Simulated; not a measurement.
# Se4Mo2, a composed functional: a self-consistent calculation at fixed positions

Program: an electronic-structure code (development build), plane waves with its own PAW datasets. The cell is strained, with displaced atoms. It was generated, and needn't be a real material.

## Input

Lengths are in Å, energies in eV and positions fractional. Keys for the starting density, mixing and convergence are left out.

```yaml
crystal:
  lattice:
    - [1.583626, 2.772589, -0.015044]
    - [-1.73707, 2.86118, -0.03489]
    - [0.077864, -0.113107, 12.573536]
  atoms:
    - { symbol: Se, position: [0.418352, 0.261451, 0.615372] }
    - { symbol: Se, position: [0.576809, 0.788113, 0.125126] }
    - { symbol: Se, position: [0.282126, 0.28778, 0.849216] }
    - { symbol: Se, position: [0.658551, 0.61663, 0.402728] }
    - { symbol: Mo, position: [0.371701, 0.32886, 0.271128] }
    - { symbol: Mo, position: [0.750876, 0.553954, 0.735536] }
kpoints:
  mp_grid: { grid: [6, 6, 2], shift: [0.5, 0.0, 0.0] }
magnetization:
  spin_polarized: false
scf:
  occupations: { method: fermi_dirac }
  lower_state_search: "off"
hamiltonian:
  pseudopotentials: { kind: paw }
  xc:
    exchange: { pbe: { weight: 1.0, kappa: 0.539, mu: 0.2162 } }
    correlation: pbe
basis:
  ecutwfc: 420
```

## Result

- Free energy: -31743.9842 eV per cell, -5290.6640 eV per atom (its zero depends on the PAW datasets)
- Energy extrapolated to zero smearing: -31743.9758 eV per cell
- Valence electrons: 92
- k-points at the start of the run: 36
- Spin: not polarised

Electrons near each atom are the smooth valence density's integral over a sphere (radii in Å: Se 1.40, Mo 1.40). The spheres may overlap, only waves up to 11 Å⁻¹ are summed, and the values aren't ionic charges.

| Atom | Electrons |
|---|---|
| Se 1 | 15.44 |
| Se 2 | 15.03 |
| Se 3 | 15.71 |
| Se 4 | 15.26 |
| Mo 5 | 12.79 |
| Mo 6 | 13.50 |

Long-wave Fourier components of the smooth valence density, as its integral over the cell times exp(-iG·r), in electrons:

| h k l | d, Å | Re | Im |
|---|---|---|---|
| 0 0 1 | 12.571 | -7.31 | 3.07 |
| 0 0 2 | 6.286 | -21.3 | -0.53 |
| 0 0 3 | 4.191 | -4.12 | -7.56 |
| 0 0 4 | 3.143 | -25.0 | -3.40 |
| 0 1 0 | 2.927 | -19.5 | -7.69 |
| 0 1 -1 | 2.863 | -9.42 | 7.28 |
| 0 1 1 | 2.839 | 26.1 | 0.67 |
| 1 1 0 | 2.813 | -27.1 | -4.21 |
| 1 0 0 | 2.792 | -30.8 | 0.30 |
| 1 1 -1 | 2.756 | 2.65 | 3.23 |
| 1 1 1 | 2.736 | -12.8 | -6.82 |
| 1 0 1 | 2.727 | 12.1 | 1.07 |
| 1 0 -1 | 2.725 | -3.55 | -12.5 |
| 0 1 -2 | 2.673 | 2.79 | 18.3 |

This state isn't known to be the ground state.
